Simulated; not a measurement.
# Ag2NiF4, PBE +U: a self-consistent calculation at fixed positions

Program: an electronic-structure code (development build), plane waves with its own PAW datasets. The cell is a known structure type with other elements put in, then strained and with its atoms displaced. It was generated, and needn't be a real material.

## Input

Lengths are in Å, energies in eV and positions fractional. Keys for the starting density, mixing and convergence are left out.

```yaml
crystal:
  lattice:
    - [0.000844, 3.699869, -0.005416]
    - [3.697336, 0.000844, 0.005013]
    - [1.840916, 1.859189, -6.036626]
  atoms:
    - { symbol: Ag, position: [0.393617, 0.346304, 0.310382] }
    - { symbol: Ag, position: [0.651885, 0.602776, 0.731294] }
    - { symbol: Ni, position: [0.982439, 0.995982, 0.012036] }
    - { symbol: F, position: [0.507659, 0.982891, 0.991421] }
    - { symbol: F, position: [0.995356, 0.566097, 0.982148] }
    - { symbol: F, position: [0.147444, 0.100891, 0.69135] }
    - { symbol: F, position: [0.852771, 0.78109, 0.308132] }
kpoints:
  mp_grid: { grid: [5, 5, 3], shift: [0.0, 0.5, 0.0] }
magnetization:
  spin_polarized: true
scf:
  occupations: { method: gaussian, width: 0.0392 }
hamiltonian:
  pseudopotentials: { kind: paw }
  xc: pbe
  hubbard:
    projectors: all-electron-ortho-atomic
    sites: [{ species: Ni, l: d, u_eff: 1.2 }]
basis:
  ecutwfc: 420
```

## Result

- Free energy: -24249.1599 eV per cell, -3464.1657 eV per atom (its zero depends on the PAW datasets)
- Energy extrapolated to zero smearing: -24249.1595 eV per cell
- Valence electrons: 84
- k-points at the start of the run: 38
- Spin: collinear
- Total spin moment of the cell: about 1.9 μB

Electrons near each atom are the smooth valence density's integral over a sphere (radii in Å: Ag 1.40, Ni 1.38, F 0.96). The spheres may overlap, only waves up to 11 Å⁻¹ are summed, and the values aren't ionic charges. The spin moments are the program's own, from other spheres that don't overlap.

| Atom | Electrons | Spin moment, μB |
|---|---|---|
| Ag 1 | 17.84 | 0.01 |
| Ag 2 | 17.88 | 0.01 |
| Ni 3 | 19.45 | 1.49 |
| F 4 | 6.81 | 0.08 |
| F 5 | 6.89 | 0.08 |
| F 6 | 6.70 | 0.05 |
| F 7 | 6.73 | 0.06 |

Eigenvalues of the Hubbard occupation matrices (spin up; spin down):

- Ni 3 3d: 0.96 0.99 0.99 0.99 1.00; 0.17 0.20 0.99 0.99 0.99

Long-wave Fourier components of the smooth valence density, as its integral over the cell times exp(-iG·r), in electrons:

| h k l | d, Å | Re | Im |
|---|---|---|---|
| 0 0 1 | 6.036 | 16.5 | 0.96 |
| 1 0 1 | 3.540 | 6.13 | 5.34 |
| 0 1 0 | 3.538 | 1.53 | 2.54 |
| 1 0 0 | 3.535 | 2.24 | 4.79 |
| 0 1 1 | 3.533 | 6.24 | 4.06 |
| 0 0 2 | 3.018 | -5.74 | 5.52 |
| 1 0 2 | 2.728 | 23.2 | -8.42 |
| 0 1 -1 | 2.726 | 23.7 | 6.41 |
| 1 0 -1 | 2.720 | 23.2 | 2.25 |
| 0 1 2 | 2.719 | 25.7 | -5.46 |
| 1 1 1 | 2.616 | 34.3 | 2.66 |
| 1 -1 0 | 2.615 | 34.1 | -10.8 |
| 1 -1 1 | 2.403 | -5.17 | 1.70 |
| 1 1 2 | 2.400 | -9.50 | 0.77 |

This state isn't known to be the ground state.
